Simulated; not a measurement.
# C2H5F, PBE: a self-consistent calculation at fixed positions

Program: an electronic-structure code (development build), plane waves with its own PAW datasets. The system is an isolated atom, molecule or cluster in a periodic box.

## Input

Lengths are in Å, energies in eV and positions fractional. Keys for the starting density, mixing and convergence are left out.

```yaml
crystal:
  lattice:
    - [13.463552, 0.0, 0.0]
    - [0.0, 14.12198, 0.0]
    - [0.0, 0.0, 13.803445]
  atoms:
    - { symbol: C, position: [0.521011155, 0.538056861, 0.450540245] }
    - { symbol: C, position: [0.484969003, 0.460304323, 0.517132784] }
    - { symbol: H, position: [0.464930323, 0.56902824, 0.409338918] }
    - { symbol: H, position: [0.552391553, 0.599894124, 0.494232185] }
    - { symbol: H, position: [0.580327156, 0.51142973, 0.41051524] }
    - { symbol: H, position: [0.471480632, 0.400105876, 0.471270563] }
    - { symbol: H, position: [0.419672844, 0.482552955, 0.551277624] }
    - { symbol: F, position: [0.55077705, 0.439626576, 0.590661082] }
kpoints:
  mp_grid: { grid: [1, 1, 1], shift: [0.0, 0.0, 0.0] }
magnetization:
  spin_polarized: false
scf:
  occupations: { method: gaussian, width: 0.1171 }
  lower_state_search: "off"
hamiltonian:
  pseudopotentials: { kind: paw }
  xc: pbe
basis:
  ecutwfc: 420
```

## Result

- Free energy: -1390.0361 eV per cell, -173.7545 eV per atom (its zero depends on the PAW datasets)
- Energy extrapolated to zero smearing: -1390.0361 eV per cell
- Valence electrons: 20
- k-points at the start of the run: 1
- Spin: not polarised

Electrons near each atom are the smooth valence density's integral over a sphere (radii in Å: C 1.06, H 0.66, F 0.96). The spheres may overlap, only waves up to 11 Å⁻¹ are summed, and the values aren't ionic charges.

| Atom | Electrons |
|---|---|
| C 1 | 4.72 |
| C 2 | 4.95 |
| H 3 | 0.93 |
| H 4 | 0.82 |
| H 5 | 0.94 |
| H 6 | 0.91 |
| H 7 | 0.95 |
| F 8 | 6.82 |

Long-wave Fourier components of the smooth valence density, as its integral over the cell times exp(-iG·r), in electrons:

| h k l | d, Å | Re | Im |
|---|---|---|---|
| 0 1 0 | 14.122 | -18.4 | -2.27 |
| 0 0 1 | 13.803 | -17.9 | 2.12 |
| 1 0 0 | 13.464 | -18.8 | 2.33 |
| 0 1 1 | 9.871 | 18.5 | -0.01 |
| 0 1 -1 | 9.871 | 14.5 | 3.85 |
| 1 1 0 | 9.745 | 17.7 | 0.00 |
| 1 -1 0 | 9.745 | 17.0 | -4.26 |
| 1 0 1 | 9.638 | 16.1 | -3.86 |
| 1 0 -1 | 9.638 | 17.6 | 0.04 |
| 1 1 1 | 7.961 | -17.0 | 2.16 |
| 1 1 -1 | 7.961 | -14.5 | -2.30 |
| 1 -1 1 | 7.961 | -12.8 | 4.88 |
| 1 -1 -1 | 7.961 | -17.9 | 2.21 |
| 0 2 0 | 7.061 | 14.2 | 4.06 |

This state isn't known to be the ground state.
